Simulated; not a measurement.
# Mn2Bi2Fe2O6Ba2, PBE +U: a self-consistent calculation at fixed positions

Program: an electronic-structure code (development build), plane waves with its own PAW datasets. The cell is a stack of two films. It was generated, and needn't be a real material.

## Input

Lengths are in Å, energies in eV and positions fractional. Keys for the starting density, mixing and convergence are left out.

```yaml
crystal:
  lattice:
    - [5.789009, 0.008753, 0.05488]
    - [-0.006169, -4.161285, 0.040492]
    - [0.093662, -0.098054, 10.123723]
  atoms:
    - { symbol: Mn, position: [0.921571, 0.776544, 0.201432], spin: 4.5 }
    - { symbol: Mn, position: [0.417557, 0.791881, 0.194775], spin: 4.5 }
    - { symbol: Bi, position: [0.159512, 0.286551, 0.328612] }
    - { symbol: Bi, position: [0.669912, 0.292306, 0.06639] }
    - { symbol: Fe, position: [0.882354, 0.277168, 0.502387], spin: 4.0 }
    - { symbol: Fe, position: [0.38274, 0.277286, 0.762957], spin: 4.0 }
    - { symbol: O, position: [0.631833, 0.272996, 0.630385] }
    - { symbol: O, position: [0.129874, 0.267659, 0.895202] }
    - { symbol: O, position: [0.879908, 0.768342, 0.496884] }
    - { symbol: O, position: [0.381161, 0.77536, 0.76391] }
    - { symbol: O, position: [0.125534, 0.26264, 0.636097] }
    - { symbol: O, position: [0.632781, 0.264631, 0.892645] }
    - { symbol: Ba, position: [0.379323, 0.775504, 0.501396] }
    - { symbol: Ba, position: [0.880565, 0.768931, 0.763183] }
kpoints:
  mp_grid: { grid: [3, 4, 2], shift: [0.0, 0.5, 0.5] }
magnetization:
  spin_polarized: true
scf:
  occupations: { method: fermi_dirac }
hamiltonian:
  pseudopotentials: { kind: paw }
  xc: pbe
  hubbard:
    projectors: all-electron-ortho-atomic
    sites:
      - { species: Fe, l: d, u_eff: 5.15 }
      - { species: Mn, l: d, u_eff: 3.94 }
basis:
  ecutwfc: 420
```

## Result

- Free energy: -56843.1838 eV per cell, -4060.2274 eV per atom (its zero depends on the PAW datasets)
- Energy extrapolated to zero smearing: -56843.1083 eV per cell
- Valence electrons: 148
- k-points at the start of the run: 12
- Spin: collinear
- Total spin moment of the cell: about 16.1 μB

Electrons near each atom are the smooth valence density's integral over a sphere (radii in Å: Mn 1.40, Bi 1.40, Fe 1.40, O 0.95, Ba 1.40). The spheres may overlap, only waves up to 11 Å⁻¹ are summed, and the values aren't ionic charges. The spin moments are the program's own, from other spheres that don't overlap.

| Atom | Electrons | Spin moment, μB |
|---|---|---|
| Mn 1 | 13.93 | 4.35 |
| Mn 2 | 14.00 | 4.28 |
| Bi 3 | 13.22 | -0.06 |
| Bi 4 | 13.41 | 0.00 |
| Fe 5 | 15.94 | 3.04 |
| Fe 6 | 15.86 | 3.65 |
| O 7 | 5.67 | 0.05 |
| O 8 | 5.46 | -0.19 |
| O 9 | 5.59 | 0.02 |
| O 10 | 5.58 | 0.02 |
| O 11 | 5.65 | -0.02 |
| O 12 | 5.86 | 0.00 |
| Ba 13 | 7.50 | 0.00 |
| Ba 14 | 7.40 | 0.01 |

Long-wave Fourier components of the smooth valence density, as its integral over the cell times exp(-iG·r), in electrons:

| h k l | d, Å | Re | Im |
|---|---|---|---|
| 0 0 1 | 10.121 | -11.0 | 1.20 |
| 1 0 0 | 5.788 | 1.33 | 0.18 |
| 1 0 1 | 5.066 | -15.0 | -8.65 |
| 0 0 2 | 5.061 | -17.2 | -10.7 |
| 1 0 -1 | 4.984 | -22.2 | 16.6 |
| 0 1 0 | 4.161 | -3.69 | -21.9 |
| 0 1 1 | 3.875 | 26.4 | 0.39 |
| 1 0 2 | 3.846 | 26.4 | 34.3 |
| 0 1 -1 | 3.822 | -24.4 | 8.18 |
| 1 0 -2 | 3.775 | -2.58 | 20.1 |
| 1 -1 0 | 3.384 | -1.58 | -0.70 |
| 0 0 3 | 3.374 | -29.1 | -0.68 |
| 1 1 0 | 3.373 | -0.50 | -1.96 |
| 0 1 2 | 3.245 | 8.90 | -21.8 |

A later search on this cell and these settings reached a state 6.0 meV per atom lower, so the state above isn't the ground state.
